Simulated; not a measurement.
# GeF4, PBE: a self-consistent calculation at fixed positions

Program: an electronic-structure code (development build), plane waves with its own PAW datasets. The system is an isolated atom, molecule or cluster in a periodic box.

## Input

Lengths are in Å, energies in eV and positions fractional. Keys for the starting density, mixing and convergence are left out.

```yaml
crystal:
  lattice:
    - [14.57169, 0.0, 0.0]
    - [0.0, 13.985267, 0.0]
    - [0.0, 0.0, 14.499301]
  atoms:
    - { symbol: Ge, position: [0.501384297, 0.503499165, 0.493610154] }
    - { symbol: F, position: [0.527605009, 0.558730377, 0.594468285] }
    - { symbol: F, position: [0.403517137, 0.420437203, 0.50364657] }
    - { symbol: F, position: [0.596482863, 0.429358877, 0.457486354] }
    - { symbol: F, position: [0.471956381, 0.579562797, 0.405531715] }
kpoints:
  mp_grid: { grid: [1, 1, 1], shift: [0.0, 0.0, 0.0] }
magnetization:
  spin_polarized: false
scf:
  occupations: { method: gaussian, width: 0.0373 }
  lower_state_search: "off"
hamiltonian:
  pseudopotentials: { kind: paw }
  xc: pbe
basis:
  ecutwfc: 420
```

## Result

- Free energy: -7528.5955 eV per cell, -1505.7191 eV per atom (its zero depends on the PAW datasets)
- Energy extrapolated to zero smearing: -7528.5955 eV per cell
- Valence electrons: 42
- k-points at the start of the run: 1
- Spin: not polarised

Electrons near each atom are the smooth valence density's integral over a sphere (radii in Å: Ge 1.40, F 0.96). The spheres may overlap, only waves up to 11 Å⁻¹ are summed, and the values aren't ionic charges.

| Atom | Electrons |
|---|---|
| Ge 1 | 14.61 |
| F 2 | 6.72 |
| F 3 | 6.63 |
| F 4 | 6.65 |
| F 5 | 6.71 |

Long-wave Fourier components of the smooth valence density, as its integral over the cell times exp(-iG·r), in electrons:

| h k l | d, Å | Re | Im |
|---|---|---|---|
| 1 0 0 | 14.572 | -38.6 | 0.08 |
| 0 0 1 | 14.499 | -38.7 | -2.25 |
| 0 1 0 | 13.985 | -38.4 | -0.26 |
| 1 0 1 | 10.278 | 35.3 | 1.97 |
| 1 0 -1 | 10.278 | 35.7 | -1.86 |
| 1 1 0 | 10.090 | 35.4 | -1.05 |
| 1 -1 0 | 10.090 | 35.5 | 0.55 |
| 0 1 1 | 10.066 | 35.2 | 3.00 |
| 0 1 -1 | 10.066 | 35.7 | -0.69 |
| 1 1 1 | 8.282 | -32.2 | -2.60 |
| 1 1 -1 | 8.282 | -32.8 | 2.62 |
| 1 -1 1 | 8.282 | -32.7 | -0.27 |
| 1 -1 -1 | 8.282 | -32.8 | 0.70 |
| 2 0 0 | 7.286 | 29.9 | -0.16 |

This state isn't known to be the ground state.
